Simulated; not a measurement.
# Hg2O3Rb4, PBE: a self-consistent calculation at fixed positions

Program: an electronic-structure code (development build), plane waves with its own PAW datasets. The cell is a crystal's, with a point defect. It was generated, and needn't be a real material.

## Input

Lengths are in Å, energies in eV and positions fractional. Keys for the starting density, mixing and convergence are left out.

```yaml
crystal:
  lattice:
    - [-0.046178, 8.261682, 0.015471]
    - [4.0059, -0.023089, 0.02265]
    - [1.952445, 2.04057, -6.944542]
  atoms:
    - { symbol: Hg, position: [0.995307, 0.996319, 0.019577] }
    - { symbol: Hg, position: [0.50262, 0.956167, 0.999669] }
    - { symbol: O, position: [0.047572, 0.16627, 0.724772] }
    - { symbol: O, position: [0.553845, 0.081224, 0.726977] }
    - { symbol: O, position: [0.929907, 0.879132, 0.267407] }
    - { symbol: Rb, position: [0.183854, 0.357039, 0.307064] }
    - { symbol: Rb, position: [0.65445, 0.357809, 0.333479] }
    - { symbol: Rb, position: [0.345862, 0.69126, 0.694081] }
    - { symbol: Rb, position: [0.840908, 0.708388, 0.658729] }
kpoints:
  mp_grid: { grid: [3, 5, 3], shift: [0.0, 0.5, 0.5] }
magnetization:
  spin_polarized: false
scf:
  occupations: { method: fermi_dirac }
  lower_state_search: "off"
hamiltonian:
  pseudopotentials: { kind: paw }
  xc: pbe
basis:
  ecutwfc: 420
```

## Result

- Free energy: -42397.1321 eV per cell, -4710.7925 eV per atom (its zero depends on the PAW datasets)
- Energy extrapolated to zero smearing: -42397.1315 eV per cell
- Valence electrons: 94
- k-points at the start of the run: 23
- Spin: not polarised

Electrons near each atom are the smooth valence density's integral over a sphere (radii in Å: Hg 1.40, O 0.95, Rb 1.40). The spheres may overlap, only waves up to 11 Å⁻¹ are summed, and the values aren't ionic charges.

| Atom | Electrons |
|---|---|
| Hg 1 | 19.30 |
| Hg 2 | 18.88 |
| O 3 | 5.55 |
| O 4 | 5.68 |
| O 5 | 5.82 |
| Rb 6 | 7.48 |
| Rb 7 | 7.49 |
| Rb 8 | 7.54 |
| Rb 9 | 7.52 |

Long-wave Fourier components of the smooth valence density, as its integral over the cell times exp(-iG·r), in electrons:

| h k l | d, Å | Re | Im |
|---|---|---|---|
| 1 0 0 | 7.928 | 3.81 | 3.03 |
| 0 0 1 | 6.959 | 20.6 | 3.50 |
| 1 0 1 | 6.158 | 1.04 | -8.34 |
| 1 0 -1 | 4.625 | -2.41 | 5.16 |
| 2 0 0 | 3.964 | 31.9 | -0.82 |
| 2 0 1 | 3.956 | 25.5 | 4.93 |
| 0 1 0 | 3.861 | 29.9 | 2.85 |
| 0 1 1 | 3.838 | 25.6 | 8.63 |
| 1 -1 0 | 3.594 | 5.36 | 5.26 |
| 1 0 2 | 3.578 | -3.68 | -2.84 |
| 1 1 1 | 3.554 | 6.82 | -8.83 |
| 0 0 2 | 3.480 | 0.56 | -5.86 |
| 1 -1 -1 | 3.363 | 3.69 | 13.2 |
| 1 1 0 | 3.360 | 0.15 | 1.77 |

This state isn't known to be the ground state.
